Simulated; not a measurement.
# Se4Pd2C10, r2SCAN: a self-consistent calculation at fixed positions

Program: an electronic-structure code (development build), plane waves with its own PAW datasets. The cell is a known structure type with other elements put in, at an estimated volume. It was generated, and needn't be a real material.

## Input

Lengths are in Å, energies in eV and positions fractional. Keys for the starting density, mixing and convergence are left out.

```yaml
crystal:
  lattice:
    - [0.0, 5.495011, 0.0]
    - [6.038374, -2.747506, 0.0]
    - [2.190955, 0.0, -6.783309]
  atoms:
    - { symbol: Se, position: [0.45063, 0.72288, 0.3207] }
    - { symbol: Se, position: [0.72775, 0.27712, 0.1793] }
    - { symbol: Se, position: [0.54937, 0.27712, 0.6793] }
    - { symbol: Se, position: [0.27225, 0.72288, 0.8207] }
    - { symbol: Pd, position: [0.0, 0.0, 0.5] }
    - { symbol: Pd, position: [0.0, 0.0, 0.0] }
    - { symbol: C, position: [0.6414, 0.7428, 0.5029] }
    - { symbol: C, position: [0.8986, 0.2572, 0.9971] }
    - { symbol: C, position: [0.3586, 0.2572, 0.4971] }
    - { symbol: C, position: [0.1014, 0.7428, 0.0029] }
    - { symbol: C, position: [0.4484, 0.0, 0.25] }
    - { symbol: C, position: [0.5516, 0.0, 0.75] }
    - { symbol: C, position: [0.6422, 0.742, 0.1313] }
    - { symbol: C, position: [0.9002, 0.258, 0.3687] }
    - { symbol: C, position: [0.3578, 0.258, 0.8687] }
    - { symbol: C, position: [0.0998, 0.742, 0.6313] }
kpoints:
  mp_grid: { grid: [4, 3, 3], shift: [0.5, 0.0, 0.0] }
magnetization:
  spin_polarized: false
scf:
  occupations: { method: gaussian, width: 0.0607 }
  lower_state_search: "off"
hamiltonian:
  pseudopotentials: { kind: paw }
  xc: r2scan
basis:
  ecutwfc: 500
```

## Result

- Free energy: -38351.2177 eV per cell, -2396.9511 eV per atom (its zero depends on the PAW datasets)
- Energy extrapolated to zero smearing: -38351.2070 eV per cell
- Valence electrons: 140
- k-points at the start of the run: 18
- Spin: not polarised

Electrons near each atom are the smooth valence density's integral over a sphere (radii in Å: Se 1.40, Pd 1.40, C 1.06). The spheres may overlap, only waves up to 11 Å⁻¹ are summed, and the values aren't ionic charges.

| Atom | Electrons |
|---|---|
| Se 1 | 16.65 |
| Se 2 | 16.65 |
| Se 3 | 16.65 |
| Se 4 | 16.65 |
| Pd 5 | 17.83 |
| Pd 6 | 17.83 |
| C 7 | 3.90 |
| C 8 | 3.90 |
| C 9 | 3.90 |
| C 10 | 3.90 |
| C 11 | 3.94 |
| C 12 | 3.94 |
| C 13 | 3.90 |
| C 14 | 3.90 |
| C 15 | 3.90 |
| C 16 | 3.90 |

Long-wave Fourier components of the smooth valence density, as its integral over the cell times exp(-iG·r), in electrons:

| h k l | d, Å | Re | Im |
|---|---|---|---|
| 0 1 0 | 5.746 | 27.4 | 0.00 |
| 1 0 0 | 4.957 | -3.00 | 0.00 |
| 1 -1 0 | 4.957 | -2.99 | 0.00 |
| 1 0 1 | 4.282 | 31.3 | 0.00 |
| 1 -1 -1 | 4.282 | -31.3 | 0.00 |
| 1 0 -1 | 3.771 | -7.64 | 0.00 |
| 1 -1 1 | 3.771 | 7.64 | 0.00 |
| 0 1 2 | 3.416 | -0.09 | 0.00 |
| 0 0 2 | 3.392 | 0.44 | 0.00 |
| 1 1 1 | 3.173 | -17.8 | 0.00 |
| 1 -2 -1 | 3.173 | 17.8 | 0.00 |
| 1 1 0 | 3.143 | 49.8 | 0.00 |
| 1 -2 0 | 3.143 | 49.8 | 0.00 |
| 1 0 2 | 2.990 | 65.4 | 0.00 |

This state isn't known to be the ground state.
